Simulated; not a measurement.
# Cl6GeRb2, r2SCAN: a self-consistent calculation at fixed positions

Program: an electronic-structure code (development build), plane waves with its own PAW datasets. The cell is a known structure type with other elements put in, at an estimated volume. It was generated, and needn't be a real material.

## Input

Lengths are in Å, energies in eV and positions fractional. Keys for the starting density, mixing and convergence are left out.

```yaml
crystal:
  lattice:
    - [0.0, 5.055439, 5.055439]
    - [5.055439, 0.0, 5.055439]
    - [5.055439, 5.055439, 0.0]
  atoms:
    - { symbol: Cl, position: [0.74535, 0.25465, 0.25465] }
    - { symbol: Cl, position: [0.25465, 0.74535, 0.25465] }
    - { symbol: Cl, position: [0.25465, 0.74535, 0.74535] }
    - { symbol: Cl, position: [0.74535, 0.25465, 0.74535] }
    - { symbol: Cl, position: [0.25465, 0.25465, 0.74535] }
    - { symbol: Cl, position: [0.74535, 0.74535, 0.25465] }
    - { symbol: Ge, position: [0.5, 0.5, 0.5] }
    - { symbol: Rb, position: [0.25, 0.25, 0.25] }
    - { symbol: Rb, position: [0.75, 0.75, 0.75] }
kpoints:
  mp_grid: { grid: [3, 3, 3], shift: [0.0, 0.0, 0.0] }
magnetization:
  spin_polarized: false
scf:
  occupations: { method: gaussian, width: 0.0121 }
  lower_state_search: "off"
hamiltonian:
  pseudopotentials: { kind: paw }
  xc: r2scan
basis:
  ecutwfc: 500
```

## Result

- Free energy: -17373.8543 eV per cell, -1930.4283 eV per atom (its zero depends on the PAW datasets)
- Energy extrapolated to zero smearing: -17373.8543 eV per cell
- Valence electrons: 74
- k-points at the start of the run: 4
- Spin: not polarised

Electrons near each atom are the smooth valence density's integral over a sphere (radii in Å: Cl 1.28, Ge 1.40, Rb 1.40). The spheres may overlap, only waves up to 11 Å⁻¹ are summed, and the values aren't ionic charges.

| Atom | Electrons |
|---|---|
| Cl 1 | 6.16 |
| Cl 2 | 6.16 |
| Cl 3 | 6.16 |
| Cl 4 | 6.16 |
| Cl 5 | 6.16 |
| Cl 6 | 6.16 |
| Ge 7 | 12.56 |
| Rb 8 | 7.45 |
| Rb 9 | 7.45 |

Long-wave Fourier components of the smooth valence density, as its integral over the cell times exp(-iG·r), in electrons:

| h k l | d, Å | Re | Im |
|---|---|---|---|
| 0 0 1 | 5.838 | -13.2 | 0.00 |
| 0 1 0 | 5.838 | -13.2 | 0.00 |
| 1 0 0 | 5.838 | -13.2 | 0.00 |
| 1 1 1 | 5.838 | -13.2 | 0.00 |
| 0 1 1 | 5.055 | 9.71 | 0.00 |
| 1 0 1 | 5.055 | 9.71 | 0.00 |
| 1 1 0 | 5.055 | 9.71 | 0.00 |
| 0 1 -1 | 3.575 | 11.6 | 0.00 |
| 1 0 -1 | 3.575 | 11.6 | 0.00 |
| 1 1 2 | 3.575 | 11.6 | 0.00 |
| 1 -1 0 | 3.575 | 11.6 | 0.00 |
| 1 2 1 | 3.575 | 11.6 | 0.00 |
| 2 1 1 | 3.575 | 11.6 | 0.00 |
| 0 1 2 | 3.049 | -9.32 | 0.00 |

This state isn't known to be the ground state.
